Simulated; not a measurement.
# Ba4Co2O12W2, PBE +U: a self-consistent calculation at fixed positions

Program: an electronic-structure code (development build), plane waves with its own PAW datasets. The cell matches entry 4031514 of the Crystallography Open Database, at 1.004 times its volume per atom.

## Input

Lengths are in Å, energies in eV and positions fractional. Keys for the starting density, mixing and convergence are left out.

```yaml
crystal:
  lattice:
    - [0.0, 4.05952104, 4.05952104]
    - [8.11904207, 0.0, 8.11904207]
    - [4.05952104, 4.05952104, 0.0]
  atoms:
    - { symbol: Ba, position: [0.25, 0.125, 0.25] }
    - { symbol: Ba, position: [0.25, 0.625, 0.25] }
    - { symbol: Ba, position: [0.75, 0.375, 0.75] }
    - { symbol: Ba, position: [0.75, 0.875, 0.75] }
    - { symbol: Co, position: [0.0, 0.0, 0.0] }
    - { symbol: Co, position: [0.0, 0.5, 0.0] }
    - { symbol: O, position: [0.7375, 0.13125, 0.2625] }
    - { symbol: O, position: [0.7375, 0.63125, 0.2625] }
    - { symbol: O, position: [0.2625, 0.36875, 0.2625] }
    - { symbol: O, position: [0.2625, 0.86875, 0.2625] }
    - { symbol: O, position: [0.2625, 0.36875, 0.7375] }
    - { symbol: O, position: [0.2625, 0.86875, 0.7375] }
    - { symbol: O, position: [0.7375, 0.13125, 0.7375] }
    - { symbol: O, position: [0.7375, 0.63125, 0.7375] }
    - { symbol: O, position: [0.2625, 0.13125, 0.7375] }
    - { symbol: O, position: [0.2625, 0.63125, 0.7375] }
    - { symbol: O, position: [0.7375, 0.36875, 0.2625] }
    - { symbol: O, position: [0.7375, 0.86875, 0.2625] }
    - { symbol: W, position: [0.5, 0.25, 0.5] }
    - { symbol: W, position: [0.5, 0.75, 0.5] }
kpoints:
  mp_grid: { grid: [4, 2, 4], shift: [0.0, 0.5, 0.0] }
magnetization:
  spin_polarized: true
scf:
  occupations: { method: fermi_dirac }
hamiltonian:
  pseudopotentials: { kind: paw }
  xc: pbe
  hubbard: { projectors: atomic, sites: [{ species: Co, l: d, u_eff: 5.7 }] }
basis:
  ecutwfc: 420
```

## Result

- Free energy: -61643.0797 eV per cell, -3082.1540 eV per atom (its zero depends on the PAW datasets)
- Energy extrapolated to zero smearing: -61643.0797 eV per cell
- Valence electrons: 174
- k-points at the start of the run: 16 (the crystal's symmetry wasn't imposed)
- Spin: collinear
- Total spin moment of the cell: about 0.0 μB

Electrons near each atom are the smooth valence density's integral over a sphere (radii in Å: Ba 1.40, Co 1.39, O 0.95, W 1.40). The spheres may overlap, only waves up to 11 Å⁻¹ are summed, and the values aren't ionic charges. The spin moments are the program's own, from other spheres that don't overlap.

| Atom | Electrons | Spin moment, μB |
|---|---|---|
| Ba 1 | 7.42 | 0.00 |
| Ba 2 | 7.42 | 0.00 |
| Ba 3 | 7.42 | 0.00 |
| Ba 4 | 7.42 | 0.00 |
| Co 5 | 16.26 | -2.64 |
| Co 6 | 16.26 | 2.64 |
| O 7 | 5.74 | -0.02 |
| O 8 | 5.74 | 0.02 |
| O 9 | 5.74 | 0.02 |
| O 10 | 5.75 | -0.02 |
| O 11 | 5.74 | 0.02 |
| O 12 | 5.74 | -0.02 |
| O 13 | 5.75 | -0.02 |
| O 14 | 5.74 | 0.02 |
| O 15 | 5.74 | -0.02 |
| O 16 | 5.74 | 0.02 |
| O 17 | 5.74 | 0.02 |
| O 18 | 5.74 | -0.02 |
| W 19 | 13.50 | 0.00 |
| W 20 | 13.50 | 0.00 |

Long-wave Fourier components of the smooth valence density, as its integral over the cell times exp(-iG·r), in electrons:

| h k l | d, Å | Re | Im |
|---|---|---|---|
| 0 0 1 | 4.688 | 3.71 | 0.00 |
| 1 0 0 | 4.688 | 3.73 | 0.00 |
| 1 2 1 | 4.688 | 3.73 | 0.00 |
| 0 2 0 | 4.688 | 3.71 | 0.00 |
| 1 0 1 | 4.059 | 46.3 | 0.00 |
| 0 2 1 | 4.059 | 46.3 | 0.00 |
| 1 2 0 | 4.059 | 46.3 | 0.00 |
| 1 -1 0 | 3.725 | 0.03 | 0.00 |
| 1 3 1 | 3.725 | -0.03 | 0.00 |
| 2 2 1 | 2.870 | 33.3 | 0.00 |
| 1 0 -1 | 2.870 | 33.3 | 0.00 |
| 1 2 2 | 2.870 | 33.3 | 0.00 |
| 0 2 -1 | 2.870 | 33.2 | 0.00 |
| 1 -2 0 | 2.870 | 33.3 | 0.00 |

This state isn't known to be the ground state.
